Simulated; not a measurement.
# Ba3CoTa2O9, RPBE: a self-consistent calculation at fixed positions

Program: an electronic-structure code (development build), plane waves with its own PAW datasets. The cell is a known structure type with other elements put in, at an estimated volume. It was generated, and needn't be a real material.

## Input

Lengths are in Å, energies in eV and positions fractional. Keys for the starting density, mixing and convergence are left out.

```yaml
crystal:
  lattice:
    - [5.751713, 0.0, 0.0]
    - [-2.875851, 4.981131, 0.0]
    - [0.0, 0.0, 7.070599]
  atoms:
    - { symbol: Ba, position: [0.33333, 0.66667, 0.6635] }
    - { symbol: Ba, position: [0.66667, 0.33333, 0.3365] }
    - { symbol: Ba, position: [0.0, 0.0, 0.0] }
    - { symbol: Co, position: [0.0, 0.0, 0.5] }
    - { symbol: Ta, position: [0.33333, 0.66667, 0.1774] }
    - { symbol: Ta, position: [0.66667, 0.33333, 0.8226] }
    - { symbol: O, position: [0.5, 0.0, 0.0] }
    - { symbol: O, position: [0.0, 0.5, 0.0] }
    - { symbol: O, position: [0.5, 0.5, 0.0] }
    - { symbol: O, position: [0.16954, 0.3391, 0.3257] }
    - { symbol: O, position: [0.6609, 0.83044, 0.3257] }
    - { symbol: O, position: [0.16956, 0.83046, 0.3257] }
    - { symbol: O, position: [0.3391, 0.16954, 0.6743] }
    - { symbol: O, position: [0.83044, 0.6609, 0.6743] }
    - { symbol: O, position: [0.83046, 0.16956, 0.6743] }
kpoints:
  mp_grid: { grid: [4, 4, 3], shift: [0.0, 0.0, 0.0] }
magnetization:
  spin_polarized: false
scf:
  occupations: { method: cold, width: 0.0457 }
  lower_state_search: "off"
hamiltonian:
  pseudopotentials: { kind: paw }
  xc: rpbe
basis:
  ecutwfc: 420
```

## Result

- Free energy: -48037.6356 eV per cell, -3202.5090 eV per atom (its zero depends on the PAW datasets)
- Energy extrapolated to zero smearing: -48037.6343 eV per cell
- Valence electrons: 127
- k-points at the start of the run: 9
- Spin: not polarised

Electrons near each atom are the smooth valence density's integral over a sphere (radii in Å: Ba 1.40, Co 1.39, Ta 1.40, O 0.95). The spheres may overlap, only waves up to 11 Å⁻¹ are summed, and the values aren't ionic charges.

| Atom | Electrons |
|---|---|
| Ba 1 | 7.43 |
| Ba 2 | 7.43 |
| Ba 3 | 7.45 |
| Co 4 | 16.62 |
| Ta 5 | 11.90 |
| Ta 6 | 11.90 |
| O 7 | 5.76 |
| O 8 | 5.76 |
| O 9 | 5.76 |
| O 10 | 5.73 |
| O 11 | 5.73 |
| O 12 | 5.73 |
| O 13 | 5.73 |
| O 14 | 5.73 |
| O 15 | 5.73 |

Long-wave Fourier components of the smooth valence density, as its integral over the cell times exp(-iG·r), in electrons:

| h k l | d, Å | Re | Im |
|---|---|---|---|
| 0 0 1 | 7.071 | -4.92 | 0.00 |
| 1 0 0 | 4.981 | 4.61 | 0.00 |
| 1 -1 0 | 4.981 | 4.61 | 0.00 |
| 0 1 0 | 4.981 | 4.61 | 0.00 |
| 0 1 1 | 4.072 | -3.36 | 0.00 |
| 0 1 -1 | 4.072 | -30.7 | 0.00 |
| 1 0 1 | 4.072 | -30.7 | 0.00 |
| 1 0 -1 | 4.072 | -3.36 | 0.00 |
| 1 -1 1 | 4.072 | -3.36 | 0.00 |
| 1 -1 -1 | 4.072 | -30.7 | 0.00 |
| 0 0 2 | 3.535 | 2.01 | 0.00 |
| 0 1 2 | 2.883 | 20.9 | 0.00 |
| 0 1 -2 | 2.883 | 7.28 | 0.00 |
| 1 0 2 | 2.883 | 7.28 | 0.00 |

This state isn't known to be the ground state.
